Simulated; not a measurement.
# Li4Si2O6F6SnCu, a composed functional: a self-consistent calculation at fixed positions

Program: an electronic-structure code (development build), plane waves with its own PAW datasets. The cell is a stack of two films. It was generated, and needn't be a real material.

## Input

Lengths are in Å, energies in eV and positions fractional. Keys for the starting density, mixing and convergence are left out.

```yaml
crystal:
  lattice:
    - [5.293524, -0.014323, 0.005901]
    - [0.021806, -5.053075, -0.014631]
    - [0.010084, 0.026072, 8.987435]
  atoms:
    - { symbol: Li, position: [0.182483, 0.077706, 0.232655] }
    - { symbol: Li, position: [0.010585, 0.625804, 0.39273] }
    - { symbol: Li, position: [0.69952, 0.098517, 0.389246] }
    - { symbol: Li, position: [0.508456, 0.604062, 0.251086] }
    - { symbol: Si, position: [0.99728, 0.599844, 0.070902] }
    - { symbol: Si, position: [0.681891, 0.098822, 0.053983] }
    - { symbol: O, position: [0.156831, 0.678128, 0.210345] }
    - { symbol: O, position: [0.01921, 0.212098, 0.410577] }
    - { symbol: O, position: [0.662078, 0.685328, 0.422189] }
    - { symbol: O, position: [0.555397, 0.19306, 0.220408] }
    - { symbol: O, position: [0.962393, 0.248447, 0.068285] }
    - { symbol: O, position: [0.762551, 0.745316, 0.08193] }
    - { symbol: F, position: [0.825514, 0.800023, 0.729706] }
    - { symbol: F, position: [0.22295, 0.187757, 0.608557] }
    - { symbol: F, position: [0.397537, 0.979207, 0.914611] }
    - { symbol: F, position: [0.161864, 0.475067, 0.870726] }
    - { symbol: Sn, position: [0.033662, 0.477992, 0.675109] }
    - { symbol: Cu, position: [0.526222, 0.981289, 0.672058] }
    - { symbol: F, position: [0.729809, 0.291597, 0.72501] }
    - { symbol: F, position: [0.357204, 0.702474, 0.621042] }
kpoints:
  mp_grid: { grid: [4, 4, 2], shift: [0.0, 0.5, 0.0] }
magnetization:
  spin_polarized: false
scf:
  occupations: { method: fermi_dirac }
  lower_state_search: "off"
hamiltonian:
  pseudopotentials: { kind: paw }
  xc: { exchange: { pbe: 0.13, rpbe: 0.87 }, correlation: lda }
basis:
  ecutwfc: 420
```

## Result

- Free energy: -23268.2793 eV per cell, -1163.4140 eV per atom (its zero depends on the PAW datasets)
- Energy extrapolated to zero smearing: -23268.1479 eV per cell
- Valence electrons: 131
- k-points at the start of the run: 16
- Spin: not polarised

Electrons near each atom are the smooth valence density's integral over a sphere (radii in Å: Li 1.40, Si 1.40, O 0.95, F 0.96, Sn 1.40, Cu 1.40). The spheres may overlap, only waves up to 11 Å⁻¹ are summed, and the values aren't ionic charges.

| Atom | Electrons |
|---|---|
| Li 1 | 3.32 |
| Li 2 | 3.61 |
| Li 3 | 3.90 |
| Li 4 | 3.68 |
| Si 5 | 6.82 |
| Si 6 | 4.87 |
| O 7 | 5.91 |
| O 8 | 5.54 |
| O 9 | 5.55 |
| O 10 | 5.78 |
| O 11 | 5.88 |
| O 12 | 6.04 |
| F 13 | 6.78 |
| F 14 | 6.81 |
| F 15 | 6.65 |
| F 16 | 6.80 |
| Sn 17 | 12.95 |
| Cu 18 | 19.28 |
| F 19 | 6.80 |
| F 20 | 6.81 |

Long-wave Fourier components of the smooth valence density, as its integral over the cell times exp(-iG·r), in electrons:

| h k l | d, Å | Re | Im |
|---|---|---|---|
| 0 0 1 | 8.987 | -11.4 | 24.3 |
| 1 0 0 | 5.293 | -0.82 | 2.27 |
| 0 1 0 | 5.053 | 5.96 | 0.60 |
| 1 0 1 | 4.566 | 8.87 | -6.81 |
| 1 0 -1 | 4.556 | 2.09 | 8.35 |
| 0 0 2 | 4.494 | -22.2 | -28.7 |
| 0 1 -1 | 4.415 | -1.40 | -5.48 |
| 0 1 1 | 4.394 | -2.16 | 5.01 |
| 1 1 0 | 3.668 | -34.6 | -2.42 |
| 1 -1 0 | 3.642 | -27.9 | 15.4 |
| 1 0 2 | 3.430 | 7.63 | 2.50 |
| 1 0 -2 | 3.422 | 6.03 | -9.18 |
| 1 1 -1 | 3.399 | 3.77 | 30.7 |
| 1 1 1 | 3.393 | 3.84 | -17.1 |

This state isn't known to be the ground state.
